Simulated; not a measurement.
# Mn10C4, PBE: a self-consistent calculation at fixed positions

Program: an electronic-structure code (development build), plane waves with its own PAW datasets. The cell is strained, with displaced atoms. It was generated, and needn't be a real material.

## Input

Lengths are in Å, energies in eV and positions fractional. Keys for the starting density, mixing and convergence are left out.

```yaml
crystal:
  lattice:
    - [-0.000417, 4.579397, 0.003843]
    - [5.821571, -2.29023, -0.0065]
    - [0.686811, -0.004295, -5.038167]
  atoms:
    - { symbol: Mn, position: [0.182337, 0.194203, 0.55116] }
    - { symbol: Mn, position: [0.009484, 0.813635, 0.95826] }
    - { symbol: Mn, position: [0.824072, 0.809542, 0.439097] }
    - { symbol: Mn, position: [0.966768, 0.175983, 0.064246] }
    - { symbol: Mn, position: [0.797682, 0.437089, 0.677895] }
    - { symbol: Mn, position: [0.378915, 0.538379, 0.806736] }
    - { symbol: Mn, position: [0.175201, 0.546506, 0.285779] }
    - { symbol: Mn, position: [0.644587, 0.446593, 0.196332] }
    - { symbol: Mn, position: [0.584653, 0.998158, 0.757662] }
    - { symbol: Mn, position: [0.356314, 0.981042, 0.250087] }
    - { symbol: C, position: [0.418897, 0.216745, 0.925384] }
    - { symbol: C, position: [0.161259, 0.769245, 0.5844] }
    - { symbol: C, position: [0.625722, 0.792551, 0.09679] }
    - { symbol: C, position: [0.803181, 0.244001, 0.432946] }
kpoints:
  mp_grid: { grid: [4, 3, 4], shift: [0.0, 0.5, 0.0] }
magnetization:
  spin_polarized: false
scf:
  occupations: { method: fermi_dirac }
  lower_state_search: "off"
hamiltonian:
  pseudopotentials: { kind: paw }
  xc: pbe
basis:
  ecutwfc: 420
```

## Result

- Free energy: -39990.9417 eV per cell, -2856.4958 eV per atom (its zero depends on the PAW datasets)
- Energy extrapolated to zero smearing: -39990.6469 eV per cell
- Valence electrons: 166
- k-points at the start of the run: 26
- Spin: not polarised

Electrons near each atom are the smooth valence density's integral over a sphere (radii in Å: Mn 1.40, C 1.06). The spheres may overlap, only waves up to 11 Å⁻¹ are summed, and the values aren't ionic charges.

| Atom | Electrons |
|---|---|
| Mn 1 | 15.14 |
| Mn 2 | 15.47 |
| Mn 3 | 15.58 |
| Mn 4 | 15.07 |
| Mn 5 | 15.56 |
| Mn 6 | 15.06 |
| Mn 7 | 15.25 |
| Mn 8 | 15.40 |
| Mn 9 | 15.33 |
| Mn 10 | 15.50 |
| C 11 | 3.93 |
| C 12 | 4.02 |
| C 13 | 4.01 |
| C 14 | 4.09 |

Long-wave Fourier components of the smooth valence density, as its integral over the cell times exp(-iG·r), in electrons:

| h k l | d, Å | Re | Im |
|---|---|---|---|
| 0 1 0 | 5.767 | -1.33 | -0.58 |
| 0 0 1 | 5.038 | 0.77 | -3.66 |
| 1 0 0 | 4.256 | 7.35 | 1.17 |
| 1 -1 0 | 4.256 | 4.00 | -5.18 |
| 0 1 1 | 4.079 | 5.81 | 1.88 |
| 0 1 -1 | 3.562 | -0.86 | 2.12 |
| 1 -1 -1 | 3.337 | 5.64 | 1.64 |
| 1 0 1 | 3.332 | -8.26 | -7.24 |
| 1 0 -1 | 3.176 | 4.77 | 6.98 |
| 1 -1 1 | 3.171 | -8.25 | 2.53 |
| 1 1 0 | 2.945 | -0.03 | -1.73 |
| 1 -2 0 | 2.945 | -9.82 | -1.73 |
| 0 2 0 | 2.884 | 16.0 | 6.06 |
| 1 -2 -1 | 2.667 | -14.0 | 2.88 |

This state isn't known to be the ground state.
